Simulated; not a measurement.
# CAlH3, r2SCAN: a self-consistent calculation at fixed positions

Program: an electronic-structure code (development build), plane waves with its own PAW datasets. The system is an isolated atom, molecule or cluster in a periodic box.

## Input

Lengths are in Å, energies in eV and positions fractional. Keys for the starting density, mixing and convergence are left out.

```yaml
crystal:
  lattice:
    - [14.915508, 0.0, 0.0]
    - [0.0, 12.760388, 0.0]
    - [0.0, 0.0, 15.097189]
  atoms:
    - { symbol: C, position: [0.45836625, 0.506947608, 0.454698844] }
    - { symbol: Al, position: [0.537957416, 0.504391, 0.537429442] }
    - { symbol: H, position: [0.474762002, 0.463544707, 0.391795494] }
    - { symbol: H, position: [0.396567822, 0.536455293, 0.461910635] }
    - { symbol: H, position: [0.603432178, 0.510949253, 0.608204506] }
kpoints:
  mp_grid: { grid: [1, 1, 1], shift: [0.0, 0.0, 0.0] }
magnetization:
  spin_polarized: false
scf:
  occupations: { method: fixed }
  lower_state_search: "off"
hamiltonian:
  pseudopotentials: { kind: paw }
  xc: r2scan
basis:
  ecutwfc: 500
```

## Result

- Free energy: -836.1565 eV per cell, -167.2313 eV per atom (its zero depends on the PAW datasets)
- Valence electrons: 10
- k-points at the start of the run: 1
- Spin: not polarised

Electrons near each atom are the smooth valence density's integral over a sphere (radii in Å: C 1.06, Al 1.40, H 0.66). The spheres may overlap, only waves up to 11 Å⁻¹ are summed, and the values aren't ionic charges.

| Atom | Electrons |
|---|---|
| C 1 | 4.30 |
| Al 2 | 2.63 |
| H 3 | 0.81 |
| H 4 | 0.97 |
| H 5 | 0.73 |

Long-wave Fourier components of the smooth valence density, as its integral over the cell times exp(-iG·r), in electrons:

| h k l | d, Å | Re | Im |
|---|---|---|---|
| 0 0 1 | 15.097 | -8.98 | -0.81 |
| 1 0 0 | 14.915 | -9.06 | -0.64 |
| 0 1 0 | 12.760 | -9.47 | 0.33 |
| 1 0 1 | 10.611 | 7.09 | 1.60 |
| 1 0 -1 | 10.611 | 9.22 | -0.16 |
| 0 1 1 | 9.746 | 8.48 | 0.44 |
| 0 1 -1 | 9.746 | 8.53 | -1.10 |
| 1 1 0 | 9.696 | 8.59 | 0.36 |
| 1 -1 0 | 9.696 | 8.57 | 0.88 |
| 1 1 1 | 8.159 | -6.70 | -1.33 |
| 1 1 -1 | 8.159 | -8.80 | 0.46 |
| 1 -1 1 | 8.159 | -6.70 | -1.76 |
| 1 -1 -1 | 8.159 | -8.69 | -0.17 |
| 0 0 2 | 7.549 | 6.40 | 1.58 |

This state isn't known to be the ground state.
